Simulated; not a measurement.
# Ba2BiYO6, a composed functional: a self-consistent calculation at fixed positions

Program: an electronic-structure code (development build), plane waves with its own PAW datasets. The cell is disordered. It was generated, and needn't be a real material. It carries a charge of -2 e.

## Input

Lengths are in Å, energies in eV and positions fractional. Keys for the starting density, mixing and convergence are left out.

```yaml
crystal:
  lattice:
    - [5.330925, 0.336629, 0.552187]
    - [-0.9599, 5.709983, 1.122861]
    - [1.24869, 0.158848, 5.525578]
  atoms:
    - { symbol: Ba, position: [0.963223, 0.100706, 0.718391] }
    - { symbol: Ba, position: [0.693875, 0.609631, 0.557001] }
    - { symbol: Bi, position: [0.171657, 0.969514, 0.18578] }
    - { symbol: "Y", position: [0.066536, 0.565207, 0.965699] }
    - { symbol: O, position: [0.647885, 0.73558, 0.045673] }
    - { symbol: O, position: [0.349982, 0.260853, 0.859913] }
    - { symbol: O, position: [0.378441, 0.382205, 0.377658] }
    - { symbol: O, position: [0.779431, 0.25199, 0.326782] }
    - { symbol: O, position: [0.496576, 0.156634, 0.590734] }
    - { symbol: O, position: [0.603624, 0.36833, 0.086911] }
kpoints:
  mp_grid: { grid: [4, 3, 4], shift: [0.0, 0.5, 0.5] }
magnetization:
  spin_polarized: false
scf:
  occupations: { method: fermi_dirac, width: 0.0417 }
  lower_state_search: "off"
hamiltonian:
  pseudopotentials: { kind: paw }
  xc: { exchange: { pbe: 0.39, slater: 0.61 }, correlation: pbe }
total_charge: -2
basis:
  ecutwfc: 420
```

## Result

- Free energy: -30818.3617 eV per cell, -3081.8362 eV per atom (its zero depends on the PAW datasets)
- Energy extrapolated to zero smearing: -30818.3403 eV per cell
- Valence electrons: 84
- k-points at the start of the run: 24
- Spin: not polarised

Electrons near each atom are the smooth valence density's integral over a sphere (radii in Å: Ba 1.40, Bi 1.40, Y 1.40, O 0.95). The spheres may overlap, only waves up to 11 Å⁻¹ are summed, and the values aren't ionic charges.

| Atom | Electrons |
|---|---|
| Ba 1 | 7.64 |
| Ba 2 | 7.58 |
| Bi 3 | 13.08 |
| Y 4 | 9.07 |
| O 5 | 5.49 |
| O 6 | 5.61 |
| O 7 | 5.44 |
| O 8 | 5.51 |
| O 9 | 5.47 |
| O 10 | 5.43 |

Long-wave Fourier components of the smooth valence density, as the integral over the cell of the density times exp(-iG·r), in electrons:

| h k l | d, Å | Re | Im |
|---|---|---|---|
| 0 1 0 | 5.741 | -1.29 | -11.8 |
| 0 0 1 | 5.242 | 7.45 | -6.13 |
| 1 0 0 | 5.030 | -1.99 | -1.15 |
| 1 0 1 | 4.472 | 4.25 | -6.26 |
| 0 1 1 | 4.367 | -0.32 | 5.87 |
| 1 -1 0 | 4.096 | 10.8 | -16.7 |
| 1 1 1 | 3.620 | -10.2 | -13.6 |
| 1 1 0 | 3.533 | 4.02 | -0.12 |
| 0 1 -1 | 3.513 | -4.15 | 9.24 |
| 1 -1 1 | 3.443 | -8.26 | -0.82 |
| 1 0 -1 | 3.134 | 6.43 | -4.57 |
| 1 -1 -1 | 3.048 | 5.71 | -3.36 |
| 0 2 0 | 2.870 | -2.41 | -2.34 |
| 0 2 1 | 2.782 | 14.3 | 0.76 |

This state isn't known to be the ground state.
